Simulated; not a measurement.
# Tb2Co4, r2SCAN: a self-consistent calculation at fixed positions

Program: an electronic-structure code (development build), plane waves with its own PAW datasets. The cell is a known structure type with other elements put in, then strained and with its atoms displaced. It was generated, and needn't be a real material.

## Input

Lengths are in Å, energies in eV and positions fractional. Keys for the starting density, mixing and convergence are left out.

```yaml
crystal:
  lattice:
    - [0.017049, 3.413919, 3.491257]
    - [3.46029, 0.013954, 3.494352]
    - [3.449064, 3.405788, 0.02518]
  atoms:
    - { symbol: Tb, position: [0.005261, 0.996857, 0.99202] }
    - { symbol: Tb, position: [0.255611, 0.256076, 0.257376] }
    - { symbol: Co, position: [0.649916, 0.613975, 0.61549] }
    - { symbol: Co, position: [0.137659, 0.613868, 0.605523] }
    - { symbol: Co, position: [0.61159, 0.640616, 0.128235] }
    - { symbol: Co, position: [0.623067, 0.123838, 0.630837] }
kpoints:
  mp_grid: { grid: [5, 5, 5], shift: [0.0, 0.5, 0.5] }
magnetization:
  spin_polarized: false
scf:
  occupations: { method: fermi_dirac, width: 0.0151 }
hamiltonian:
  pseudopotentials: { kind: paw }
  xc: r2scan
basis:
  ecutwfc: 500
```

## Result

- Free energy: -40428.0072 eV per cell, -6738.0012 eV per atom (its zero depends on the PAW datasets)
- Energy extrapolated to zero smearing: -40428.0057 eV per cell
- Valence electrons: 106
- k-points at the start of the run: 63
- Spin: not polarised

Electrons near each atom are the smooth valence density's integral over a sphere (radii in Å: Tb 1.40, Co 1.39). The spheres may overlap, only waves up to 11 Å⁻¹ are summed, and the values aren't ionic charges.

| Atom | Electrons |
|---|---|
| Tb 1 | 17.16 |
| Tb 2 | 17.18 |
| Co 3 | 17.18 |
| Co 4 | 17.19 |
| Co 5 | 17.16 |
| Co 6 | 17.16 |

Long-wave Fourier components of the smooth valence density, as its integral over the cell times exp(-iG·r), in electrons:

| h k l | d, Å | Re | Im |
|---|---|---|---|
| 1 1 1 | 3.997 | -3.54 | -6.59 |
| 0 1 0 | 3.975 | -6.96 | 6.03 |
| 1 0 0 | 3.971 | -6.75 | 5.40 |
| 0 0 1 | 3.958 | -8.42 | 5.13 |
| 1 1 0 | 3.480 | -1.48 | 0.83 |
| 0 1 1 | 3.446 | 6.34 | 2.24 |
| 1 0 1 | 3.403 | -3.03 | 1.28 |
| 1 2 1 | 2.459 | 18.9 | -0.77 |
| 2 1 1 | 2.441 | 19.2 | 0.74 |
| 1 0 -1 | 2.439 | 19.1 | -1.47 |
| 0 1 -1 | 2.425 | 19.1 | -0.32 |
| 1 1 2 | 2.423 | 18.6 | 1.50 |
| 1 -1 0 | 2.419 | 18.6 | 0.66 |
| 2 2 1 | 2.101 | 20.9 | -21.6 |

This state isn't known to be the ground state.
